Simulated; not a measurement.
# PrS2Cs, PBE: a self-consistent calculation at fixed positions

Program: an electronic-structure code (development build), plane waves with its own PAW datasets. The cell is a known structure type with other elements put in, at an estimated volume. It was generated, and needn't be a real material.

## Input

Lengths are in Å, energies in eV and positions fractional. Keys for the starting density, mixing and convergence are left out.

```yaml
crystal:
  lattice:
    - [4.301003, 0.0, 0.0]
    - [-2.150501, 3.724785, 0.0]
    - [-2.150501, 1.241595, 7.77699]
  atoms:
    - { symbol: Pr, position: [0.5, 0.5, 0.5] }
    - { symbol: S, position: [0.2329, 0.7671, 0.6987] }
    - { symbol: S, position: [0.7671, 0.2329, 0.3013] }
    - { symbol: Cs, position: [0.0, 0.0, 0.0] }
kpoints:
  mp_grid: { grid: [5, 5, 3], shift: [0.5, 0.5, 0.0] }
magnetization:
  spin_polarized: false
scf:
  occupations: { method: fermi_dirac, width: 0.0253 }
  lower_state_search: "off"
hamiltonian:
  pseudopotentials: { kind: paw }
  xc: pbe
basis:
  ecutwfc: 420
```

## Result

- Free energy: -14415.6543 eV per cell, -3603.9136 eV per atom (its zero depends on the PAW datasets)
- Energy extrapolated to zero smearing: -14415.6212 eV per cell
- Valence electrons: 34
- k-points at the start of the run: 24
- Spin: not polarised

Electrons near each atom are the smooth valence density's integral over a sphere (radii in Å: Pr 1.40, S 1.32, Cs 1.40). The spheres may overlap, only waves up to 11 Å⁻¹ are summed, and the values aren't ionic charges.

| Atom | Electrons |
|---|---|
| Pr 1 | 10.32 |
| S 2 | 5.32 |
| S 3 | 5.32 |
| Cs 4 | 6.72 |

Long-wave Fourier components of the smooth valence density, as its integral over the cell times exp(-iG·r), in electrons:

| h k l | d, Å | Re | Im |
|---|---|---|---|
| 0 0 1 | 7.777 | -7.18 | 0.00 |
| 0 0 2 | 3.889 | 5.93 | 0.00 |
| 0 1 0 | 3.678 | -2.06 | 0.00 |
| 1 0 0 | 3.678 | -2.06 | 0.00 |
| 1 -1 -1 | 3.678 | -2.06 | 0.00 |
| 0 1 1 | 3.548 | 4.11 | 0.00 |
| 1 0 -1 | 3.548 | 4.11 | 0.00 |
| 1 -1 0 | 3.548 | 4.11 | 0.00 |
| 0 1 -1 | 3.139 | 14.6 | 0.00 |
| 1 0 1 | 3.139 | 14.6 | 0.00 |
| 1 -1 -2 | 3.139 | 14.6 | 0.00 |
| 0 0 3 | 2.592 | 0.77 | 0.00 |
| 0 1 -2 | 2.484 | -4.74 | 0.00 |
| 1 0 2 | 2.484 | -4.74 | 0.00 |

This state isn't known to be the ground state.
